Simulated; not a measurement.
# KF6TaRb2, PBE: a self-consistent calculation at fixed positions

Program: an electronic-structure code (development build), plane waves with its own PAW datasets. The cell is a known structure type with other elements put in, then strained and with its atoms displaced. It was generated, and needn't be a real material.

## Input

Lengths are in Å, energies in eV and positions fractional. Keys for the starting density, mixing and convergence are left out.

```yaml
crystal:
  lattice:
    - [0.081111, 4.245648, 4.301738]
    - [4.458194, -0.013314, 4.396163]
    - [4.560087, 4.441967, -0.115207]
  atoms:
    - { symbol: K, position: [0.481914, 0.552159, 0.473146] }
    - { symbol: F, position: [0.845464, 0.218574, 0.193708] }
    - { symbol: F, position: [0.2264, 0.759534, 0.211818] }
    - { symbol: F, position: [0.271297, 0.763713, 0.78253] }
    - { symbol: F, position: [0.749025, 0.223338, 0.775151] }
    - { symbol: F, position: [0.189827, 0.236382, 0.773793] }
    - { symbol: F, position: [0.797765, 0.780587, 0.203474] }
    - { symbol: Ta, position: [0.989982, 0.028098, 0.00199] }
    - { symbol: Rb, position: [0.237799, 0.261271, 0.253491] }
    - { symbol: Rb, position: [0.710839, 0.720784, 0.776585] }
kpoints:
  mp_grid: { grid: [4, 4, 4], shift: [0.0, 0.0, 0.0] }
magnetization:
  spin_polarized: false
scf:
  occupations: { method: fermi_dirac }
  lower_state_search: "off"
hamiltonian:
  pseudopotentials: { kind: paw }
  xc: pbe
basis:
  ecutwfc: 420
```

## Result

- Free energy: -22861.7858 eV per cell, -2286.1786 eV per atom (its zero depends on the PAW datasets)
- Energy extrapolated to zero smearing: -22861.6549 eV per cell
- Valence electrons: 82
- k-points at the start of the run: 36
- Spin: not polarised

Electrons near each atom are the smooth valence density's integral over a sphere (radii in Å: K 1.40, F 0.96, Ta 1.40, Rb 1.40). The spheres may overlap, only waves up to 11 Å⁻¹ are summed, and the values aren't ionic charges.

| Atom | Electrons |
|---|---|
| K 1 | 8.00 |
| F 2 | 6.89 |
| F 3 | 6.78 |
| F 4 | 6.73 |
| F 5 | 6.73 |
| F 6 | 6.84 |
| F 7 | 6.77 |
| Ta 8 | 12.68 |
| Rb 9 | 7.48 |
| Rb 10 | 7.49 |

Long-wave Fourier components of the smooth valence density, as its integral over the cell times exp(-iG·r), in electrons:

| h k l | d, Å | Re | Im |
|---|---|---|---|
| 0 0 1 | 5.250 | 12.9 | -0.76 |
| 0 1 0 | 5.091 | 6.39 | 0.61 |
| 1 1 1 | 5.067 | 12.1 | -0.55 |
| 1 0 0 | 4.944 | 9.52 | -1.20 |
| 0 1 1 | 4.466 | 17.2 | -2.38 |
| 1 1 0 | 4.403 | 17.3 | -6.95 |
| 1 0 1 | 4.344 | 15.7 | -2.19 |
| 1 1 2 | 3.180 | 12.1 | 0.76 |
| 0 1 -1 | 3.169 | 10.2 | -1.40 |
| 1 0 -1 | 3.140 | 13.2 | 7.35 |
| 1 2 1 | 3.130 | 10.1 | 1.92 |
| 1 -1 0 | 3.051 | 9.93 | 9.65 |
| 2 1 1 | 3.021 | 8.97 | -7.58 |
| 0 1 2 | 2.729 | 0.42 | -2.03 |

This state isn't known to be the ground state.
